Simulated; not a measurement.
# GeO3, BLYP: a self-consistent calculation at fixed positions

Program: an electronic-structure code (development build), plane waves with its own PAW datasets. The system is an isolated atom, molecule or cluster in a periodic box.

## Input

Lengths are in Å, energies in eV and positions fractional. Keys for the starting density, mixing and convergence are left out.

```yaml
crystal:
  lattice:
    - [13.309102, 0.0, 0.0]
    - [0.0, 13.309102, 0.0]
    - [0.0, 0.0, 13.309102]
  atoms:
    - { symbol: Ge, position: [0.5, 0.5, 0.5] }
    - { symbol: O, position: [0.575560115, 0.575560115, 0.575560115] }
    - { symbol: O, position: [0.424439885, 0.575560115, 0.424439885] }
    - { symbol: O, position: [0.424439885, 0.424439885, 0.575560115] }
kpoints:
  mp_grid: { grid: [1, 1, 1], shift: [0.0, 0.0, 0.0] }
magnetization:
  spin_polarized: false
scf:
  occupations: { method: fermi_dirac, width: 0.0397 }
  lower_state_search: "off"
hamiltonian:
  pseudopotentials: { kind: paw }
  xc: blyp
basis:
  ecutwfc: 420
```

## Result

- Free energy: -6004.5591 eV per cell, -1501.1398 eV per atom (its zero depends on the PAW datasets)
- Energy extrapolated to zero smearing: -6004.5018 eV per cell
- Valence electrons: 32
- k-points at the start of the run: 1
- Spin: not polarised

Electrons near each atom are the smooth valence density's integral over a sphere (radii in Å: Ge 1.40, O 0.95). The spheres may overlap, only waves up to 11 Å⁻¹ are summed, and the values aren't ionic charges.

| Atom | Electrons |
|---|---|
| Ge 1 | 14.33 |
| O 2 | 5.42 |
| O 3 | 5.42 |
| O 4 | 5.42 |

Long-wave Fourier components of the smooth valence density, as its integral over the cell times exp(-iG·r), in electrons:

| h k l | d, Å | Re | Im |
|---|---|---|---|
| 0 0 1 | 13.309 | -29.3 | 2.83 |
| 0 1 0 | 13.309 | -29.3 | 2.83 |
| 1 0 0 | 13.309 | -29.3 | -2.83 |
| 0 1 1 | 9.411 | 28.2 | -4.94 |
| 0 1 -1 | 9.411 | 25.6 | 0.00 |
| 1 0 1 | 9.411 | 25.6 | 0.00 |
| 1 0 -1 | 9.411 | 28.2 | 4.94 |
| 1 1 0 | 9.411 | 25.6 | 0.00 |
| 1 -1 0 | 9.411 | 28.2 | 4.94 |
| 1 1 1 | 7.684 | -23.7 | 0.45 |
| 1 1 -1 | 7.684 | -23.7 | -0.45 |
| 1 -1 1 | 7.684 | -23.7 | -0.45 |
| 1 -1 -1 | 7.684 | -28.2 | -8.14 |
| 0 0 2 | 6.655 | 22.3 | -4.77 |

This state isn't known to be the ground state.
